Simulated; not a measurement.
# Al2B4Fe4, r2SCAN: a self-consistent calculation at fixed positions

Program: an electronic-structure code (development build), plane waves with its own PAW datasets. The cell is strained, with displaced atoms. It was generated, and needn't be a real material.

## Input

Lengths are in Å, energies in eV and positions fractional. Keys for the starting density, mixing and convergence are left out.

```yaml
crystal:
  lattice:
    - [2.995992, 0.030445, 0.01516]
    - [1.44047, -5.381546, 0.166344]
    - [-0.029822, 0.16529, -5.665713]
  atoms:
    - { symbol: Al, position: [0.991067, 0.018098, 0.998148] }
    - { symbol: Al, position: [0.972532, 0.999458, 0.495751] }
    - { symbol: B, position: [0.217792, 0.555047, 0.988127] }
    - { symbol: B, position: [0.24201, 0.555775, 0.506069] }
    - { symbol: B, position: [0.778156, 0.443179, 0.986262] }
    - { symbol: B, position: [0.748218, 0.442257, 0.48361] }
    - { symbol: Fe, position: [0.343831, 0.297218, 0.255873] }
    - { symbol: Fe, position: [0.389712, 0.299007, 0.74618] }
    - { symbol: Fe, position: [0.622138, 0.693661, 0.247324] }
    - { symbol: Fe, position: [0.627921, 0.703404, 0.760403] }
kpoints:
  mp_grid: { grid: [6, 4, 3], shift: [0.5, 0.5, 0.0] }
magnetization:
  spin_polarized: false
scf:
  occupations: { method: gaussian, width: 0.0816 }
  lower_state_search: "off"
hamiltonian:
  pseudopotentials: { kind: paw }
  xc: r2scan
basis:
  ecutwfc: 500
```

## Result

- Free energy: -19650.1120 eV per cell, -1965.0112 eV per atom (its zero depends on the PAW datasets)
- Energy extrapolated to zero smearing: -19650.0948 eV per cell
- Valence electrons: 82
- k-points at the start of the run: 36
- Spin: not polarised

Electrons near each atom are the smooth valence density's integral over a sphere (radii in Å: Al 1.40, B 1.15, Fe 1.40). The spheres may overlap, only waves up to 11 Å⁻¹ are summed, and the values aren't ionic charges.

| Atom | Electrons |
|---|---|
| Al 1 | 2.46 |
| Al 2 | 2.44 |
| B 3 | 3.79 |
| B 4 | 3.81 |
| B 5 | 3.84 |
| B 6 | 3.82 |
| Fe 7 | 16.64 |
| Fe 8 | 16.74 |
| Fe 9 | 16.60 |
| Fe 10 | 16.61 |

Long-wave Fourier components of the smooth valence density, as its integral over the cell times exp(-iG·r), in electrons:

| h k l | d, Å | Re | Im |
|---|---|---|---|
| 0 0 1 | 5.658 | 0.31 | 0.18 |
| 0 1 0 | 5.389 | -22.8 | -0.47 |
| 0 1 -1 | 4.022 | 0.26 | 1.24 |
| 0 1 1 | 3.793 | -0.44 | 2.08 |
| 1 0 0 | 2.902 | -29.6 | -0.50 |
| 1 1 0 | 2.870 | -19.1 | -0.88 |
| 0 0 2 | 2.829 | -38.6 | 2.06 |
| 0 2 0 | 2.695 | -30.5 | -0.75 |
| 1 1 -1 | 2.587 | 1.75 | -3.19 |
| 1 0 1 | 2.587 | -1.92 | -0.84 |
| 1 0 -1 | 2.577 | 2.37 | 3.02 |
| 0 1 -2 | 2.568 | 9.67 | 0.99 |
| 1 1 1 | 2.533 | -2.66 | 0.41 |
| 0 2 -1 | 2.490 | 0.96 | -0.33 |

This state isn't known to be the ground state.
